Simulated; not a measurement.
# CdTiO3, a composed functional: a self-consistent calculation at fixed positions

Program: an electronic-structure code (development build), plane waves with its own PAW datasets. The cell is a known structure type with other elements put in, at an estimated volume. It was generated, and needn't be a real material.

## Input

Lengths are in Å, energies in eV and positions fractional. Keys for the starting density, mixing and convergence are left out.

```yaml
crystal:
  lattice:
    - [3.81505046, 0.0, 0.0]
    - [0.0, 3.81505046, 0.0]
    - [0.0, 0.0, 3.81505046]
  atoms:
    - { symbol: Cd, position: [0.0, 0.0, 0.0] }
    - { symbol: Ti, position: [0.5, 0.5, 0.5], spin: 1.0 }
    - { symbol: O, position: [0.0, 0.5, 0.5] }
    - { symbol: O, position: [0.5, 0.0, 0.5] }
    - { symbol: O, position: [0.5, 0.5, 0.0] }
kpoints:
  mp_grid: { grid: [3, 3, 3], shift: [0, 0, 0] }
magnetization:
  spin_polarized: true
scf:
  occupations: { method: fermi_dirac }
hamiltonian:
  pseudopotentials: { kind: paw }
  xc: { exchange: pbesol, correlation: pbesol, exx: { coeff: 0.4 } }
basis:
  ecutwfc: 420
```

## Result

The hybrid ran on the mesh above. Its free energy and density were then corrected to a 5×5×5 mesh, by adding the change that a PBEsol run showed between the two meshes.

- Free energy: -12401.0794 eV per cell, -2480.2159 eV per atom (its zero depends on the PAW datasets)
- Valence electrons: 50
- k-points at the start of the run: 4
- Spin: collinear, with every site's spin moment under 0.01 μB

Electrons near each atom are the smooth valence density's integral over a sphere (radii in Å: Cd 1.40, Ti 1.40, O 0.95). The spheres may overlap, only waves up to 11 Å⁻¹ are summed, and the values aren't ionic charges.

| Atom | Electrons |
|---|---|
| Cd 1 | 18.27 |
| Ti 2 | 12.38 |
| O 3 | 5.80 |
| O 4 | 5.80 |
| O 5 | 5.80 |

Long-wave Fourier components of the smooth valence density, as the integral over the cell of the density times exp(-iG·r), in electrons:

| h k l | d, Å | Re | Im |
|---|---|---|---|
| 0 0 1 | 3.815 | 1.82 | 0.00 |
| 0 1 0 | 3.815 | 1.82 | 0.00 |
| 1 0 0 | 3.815 | 1.82 | 0.00 |
| 0 1 1 | 2.698 | 14.7 | 0.00 |
| 0 1 -1 | 2.698 | 14.7 | 0.00 |
| 1 0 1 | 2.698 | 14.7 | 0.00 |
| 1 0 -1 | 2.698 | 14.7 | 0.00 |
| 1 1 0 | 2.698 | 14.7 | 0.00 |
| 1 -1 0 | 2.698 | 14.7 | 0.00 |
| 1 1 1 | 2.203 | 15.5 | 0.00 |
| 1 1 -1 | 2.203 | 15.5 | 0.00 |
| 1 -1 1 | 2.203 | 15.5 | 0.00 |
| 1 -1 -1 | 2.203 | 15.5 | 0.00 |
| 0 0 2 | 1.907 | 21.8 | 0.00 |

This state isn't known to be the ground state. A hybrid can settle in a wrong state on a partly filled d or f shell, so these values are doubtful.
